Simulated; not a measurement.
# Sr2Cu2Rh2, r2SCAN: a self-consistent calculation at fixed positions

Program: an electronic-structure code (development build), plane waves with its own PAW datasets. The cell is a known structure type with other elements put in, then strained and with its atoms displaced. It was generated, and needn't be a real material.

## Input

Lengths are in Å, energies in eV and positions fractional. Keys for the starting density, mixing and convergence are left out.

```yaml
crystal:
  lattice:
    - [4.189517, 0.109247, 0.045047]
    - [-2.000148, 3.615693, 0.046791]
    - [0.082466, 0.146521, 7.928913]
  atoms:
    - { symbol: Sr, position: [0.019701, 0.011927, 0.99758] }
    - { symbol: Sr, position: [0.994408, 0.015085, 0.505287] }
    - { symbol: Cu, position: [0.347229, 0.661274, 0.764844] }
    - { symbol: Cu, position: [0.675523, 0.380012, 0.240987] }
    - { symbol: Rh, position: [0.321492, 0.672733, 0.240905] }
    - { symbol: Rh, position: [0.665969, 0.314311, 0.760401] }
kpoints:
  mp_grid: { grid: [5, 5, 3], shift: [0.0, 0.5, 0.0] }
magnetization:
  spin_polarized: false
scf:
  occupations: { method: fermi_dirac }
  lower_state_search: "off"
hamiltonian:
  pseudopotentials: { kind: paw }
  xc: r2scan
basis:
  ecutwfc: 500
```

## Result

- Free energy: -33203.4385 eV per cell, -5533.9064 eV per atom (its zero depends on the PAW datasets)
- Energy extrapolated to zero smearing: -33203.4056 eV per cell
- Valence electrons: 92
- k-points at the start of the run: 38
- Spin: not polarised

Electrons near each atom are the smooth valence density's integral over a sphere (radii in Å: Sr 1.40, Cu 1.40, Rh 1.40). The spheres may overlap, only waves up to 11 Å⁻¹ are summed, and the values aren't ionic charges.

| Atom | Electrons |
|---|---|
| Sr 1 | 8.19 |
| Sr 2 | 8.12 |
| Cu 3 | 18.78 |
| Cu 4 | 18.78 |
| Rh 5 | 16.36 |
| Rh 6 | 16.39 |

Long-wave Fourier components of the smooth valence density, as its integral over the cell times exp(-iG·r), in electrons:

| h k l | d, Å | Re | Im |
|---|---|---|---|
| 0 0 1 | 7.923 | 4.69 | 0.36 |
| 0 0 2 | 3.962 | -45.5 | 1.16 |
| 1 0 0 | 3.717 | -16.5 | 0.17 |
| 0 1 0 | 3.665 | -19.2 | 1.16 |
| 1 -1 0 | 3.557 | -14.0 | -0.14 |
| 1 0 1 | 3.413 | 3.37 | -3.63 |
| 0 1 1 | 3.373 | -4.09 | 4.83 |
| 1 0 -1 | 3.320 | -7.32 | 1.26 |
| 0 1 -1 | 3.281 | 0.35 | -3.56 |
| 1 -1 -1 | 3.246 | 8.29 | 0.92 |
| 1 -1 1 | 3.243 | -11.4 | -1.93 |
| 1 0 2 | 2.761 | 33.1 | -2.21 |
| 0 1 2 | 2.741 | 32.9 | -2.84 |
| 1 0 -2 | 2.663 | 29.3 | -0.03 |

This state isn't known to be the ground state.
